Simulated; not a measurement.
# AuCu, a composed functional: a self-consistent calculation at fixed positions

Program: an electronic-structure code (development build), plane waves with its own PAW datasets. The cell is a known structure type with other elements put in, then strained and with its atoms displaced. It was generated, and needn't be a real material.

## Input

Lengths are in Å, energies in eV and positions fractional. Keys for the starting density, mixing and convergence are left out.

```yaml
crystal:
  lattice:
    - [-0.029521, 2.363561, 2.356036]
    - [2.36266, -0.033038, 2.359554]
    - [2.366562, 2.37098, -0.03694]
  atoms:
    - { symbol: Au, position: [0.042345, 0.968891, 0.992388] }
    - { symbol: Cu, position: [0.511842, 0.454953, 0.505344], spin: 1.0 }
kpoints:
  mp_grid: { grid: [4, 4, 4], shift: [0, 0, 0] }
magnetization:
  spin_polarized: true
scf:
  occupations: { method: fermi_dirac }
hamiltonian:
  pseudopotentials: { kind: paw }
  xc:
    exchange: pbe
    correlation: pbe
    exx: { coeff: 0.372, omega: 0.257 }
basis:
  ecutwfc: 420
```

## Result

The hybrid ran on the mesh above. Its free energy and density were then corrected to a 6×6×6 mesh, by adding the change that a PBE run showed between the two meshes.

- Free energy: -19776.2918 eV per cell, -9888.1459 eV per atom (its zero depends on the PAW datasets)
- Valence electrons: 38
- k-points at the start of the run: 36
- Spin: collinear, with every site's spin moment under 0.01 μB

Electrons near each atom are the smooth valence density's integral over a sphere (radii in Å: Au 1.40, Cu 1.40). The spheres may overlap, only waves up to 11 Å⁻¹ are summed, and the values aren't ionic charges.

| Atom | Electrons |
|---|---|
| Au 1 | 18.24 |
| Cu 2 | 19.41 |

Long-wave Fourier components of the smooth valence density, as its integral over the cell times exp(-iG·r), in electrons:

| h k l | d, Å | Re | Im |
|---|---|---|---|
| 0 0 1 | 2.766 | -3.22 | 1.00 |
| 0 1 0 | 2.760 | -2.87 | -1.83 |
| 1 0 0 | 2.755 | -3.58 | -1.81 |
| 1 1 1 | 2.710 | -3.09 | -2.68 |
| 1 0 1 | 2.383 | 21.8 | -3.38 |
| 0 1 1 | 2.379 | 21.4 | 5.40 |
| 1 1 0 | 2.376 | 21.7 | 2.04 |
| 0 1 -1 | 1.697 | 14.5 | 3.85 |
| 1 0 -1 | 1.693 | 14.8 | -1.98 |
| 1 -1 0 | 1.693 | 13.9 | -5.74 |
| 1 1 2 | 1.675 | 14.7 | 1.51 |
| 1 2 1 | 1.669 | 13.6 | 5.17 |
| 2 1 1 | 1.668 | 14.5 | -0.43 |
| 1 -1 1 | 1.446 | -4.57 | 1.82 |

This state isn't known to be the ground state.
